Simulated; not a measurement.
# Au, a composed functional: a self-consistent calculation at fixed positions

Program: an electronic-structure code (development build), plane waves with its own PAW datasets. The cell matches entry 9013038 of the Crystallography Open Database, at 0.981 times its volume per atom.

## Input

Lengths are in Å, energies in eV and positions fractional. Keys for the starting density, mixing and convergence are left out.

```yaml
crystal:
  lattice:
    - [0.0, 2.0383349, 2.0383349]
    - [2.0383349, 0.0, 2.0383349]
    - [2.0383349, 2.0383349, 0.0]
  atoms:
    - { symbol: Au, position: [0.0, 0.0, 0.0] }
kpoints:
  mp_grid: { grid: [8, 8, 8], shift: [0.0, 0.0, 0.0] }
magnetization:
  spin_polarized: false
scf:
  occupations: { method: fermi_dirac }
  lower_state_search: "off"
hamiltonian:
  pseudopotentials: { kind: paw }
  xc:
    exchange: { pbe: { weight: 1.0, kappa: 0.891, mu: 0.2762 } }
    correlation: pbe
basis:
  ecutwfc: 420
```

## Result

- Free energy: -13242.0074 eV per cell, -13242.0074 eV per atom (its zero depends on the PAW datasets)
- Energy extrapolated to zero smearing: -13241.9985 eV per cell
- Valence electrons: 19
- k-points at the start of the run: 29
- Spin: not polarised

Electrons near each atom are the smooth valence density's integral over a sphere (radii in Å: Au 1.40). The spheres may overlap, only waves up to 11 Å⁻¹ are summed, and the values aren't ionic charges.

| Atom | Electrons |
|---|---|
| Au 1 | 17.89 |

Long-wave Fourier components of the smooth valence density, as its integral over the cell times exp(-iG·r), in electrons:

| h k l | d, Å | Re | Im |
|---|---|---|---|
| 0 0 1 | 2.354 | 9.00 | 0.00 |
| 0 1 0 | 2.354 | 9.00 | 0.00 |
| 1 0 0 | 2.354 | 9.00 | 0.00 |
| 1 1 1 | 2.354 | 9.00 | 0.00 |
| 0 1 1 | 2.038 | 7.30 | 0.00 |
| 1 0 1 | 2.038 | 7.30 | 0.00 |
| 1 1 0 | 2.038 | 7.30 | 0.00 |
| 0 1 -1 | 1.441 | 3.38 | 0.00 |
| 1 0 -1 | 1.441 | 3.38 | 0.00 |
| 1 1 2 | 1.441 | 3.38 | 0.00 |
| 1 2 1 | 1.441 | 3.38 | 0.00 |
| 1 -1 0 | 1.441 | 3.38 | 0.00 |
| 2 1 1 | 1.441 | 3.38 | 0.00 |
| 0 1 2 | 1.229 | 1.89 | 0.00 |

This state isn't known to be the ground state.
